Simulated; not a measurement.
# Ni6Dy2, PBE: a self-consistent calculation at fixed positions

Program: an electronic-structure code (development build), plane waves with its own PAW datasets. The cell is a known structure type with other elements put in, at an estimated volume. It was generated, and needn't be a real material.

## Input

Lengths are in Å, energies in eV and positions fractional. Keys for the starting density, mixing and convergence are left out.

```yaml
crystal:
  lattice:
    - [3.35187764, 3.35187764, 6.70375527]
    - [6.70375527, 3.35187764, 3.35187764]
    - [3.35187764, 6.70375527, 3.35187764]
  atoms:
    - { symbol: Ni, position: [0.25, 0.25, 0.25] }
    - { symbol: Ni, position: [0.75, 0.75, 0.75] }
    - { symbol: Ni, position: [0.125, 0.125, 0.125] }
    - { symbol: Ni, position: [0.625, 0.625, 0.625] }
    - { symbol: Ni, position: [0.375, 0.375, 0.375] }
    - { symbol: Ni, position: [0.875, 0.875, 0.875] }
    - { symbol: Dy, position: [0.0, 0.0, 0.0] }
    - { symbol: Dy, position: [0.5, 0.5, 0.5] }
kpoints:
  mp_grid: { grid: [5, 5, 5], shift: [0.5, 0.5, 0.5] }
magnetization:
  spin_polarized: true
scf:
  occupations: { method: fermi_dirac }
hamiltonian:
  pseudopotentials: { kind: paw }
  xc: pbe
basis:
  ecutwfc: 420
```

## Result

- Free energy: -56247.5714 eV per cell, -7030.9464 eV per atom (its zero depends on the PAW datasets)
- Energy extrapolated to zero smearing: -56247.2459 eV per cell
- Valence electrons: 148
- k-points at the start of the run: 19
- Spin: collinear
- Total spin moment of the cell: about 11.1 μB

Electrons near each atom are the smooth valence density's integral over a sphere (radii in Å: Ni 1.38, Dy 1.40). The spheres may overlap, only waves up to 11 Å⁻¹ are summed, and the values aren't ionic charges. The spin moments are the program's own, from other spheres that don't overlap.

| Atom | Electrons | Spin moment, μB |
|---|---|---|
| Ni 1 | 17.15 | 0.43 |
| Ni 2 | 17.15 | 0.43 |
| Ni 3 | 17.27 | 0.19 |
| Ni 4 | 17.27 | 0.19 |
| Ni 5 | 17.27 | 0.19 |
| Ni 6 | 17.27 | 0.19 |
| Dy 7 | 17.78 | 4.75 |
| Dy 8 | 17.78 | 4.75 |

Long-wave Fourier components of the smooth valence density, as its integral over the cell times exp(-iG·r), in electrons:

| h k l | d, Å | Re | Im |
|---|---|---|---|
| 2 2 2 | 3.870 | -0.83 | 0.00 |
| 0 1 1 | 3.870 | -0.84 | 0.00 |
| 1 0 1 | 3.870 | -0.84 | 0.00 |
| 1 1 0 | 3.870 | -0.84 | 0.00 |
| 1 1 2 | 3.352 | -1.64 | 0.00 |
| 1 2 1 | 3.352 | -1.64 | 0.00 |
| 2 1 1 | 3.352 | -1.64 | 0.00 |
| 2 3 3 | 2.370 | 91.9 | 0.00 |
| 3 2 3 | 2.370 | 91.9 | 0.00 |
| 3 3 2 | 2.370 | 91.9 | 0.00 |
| 1 -1 0 | 2.370 | 91.9 | 0.00 |
| 0 1 -1 | 2.370 | 91.9 | 0.00 |
| 1 0 -1 | 2.370 | 91.9 | 0.00 |
| 3 3 4 | 2.021 | -3.72 | 0.00 |

This state isn't known to be the ground state. An open f shell has many self-consistent states, and a run often ends in a higher one.
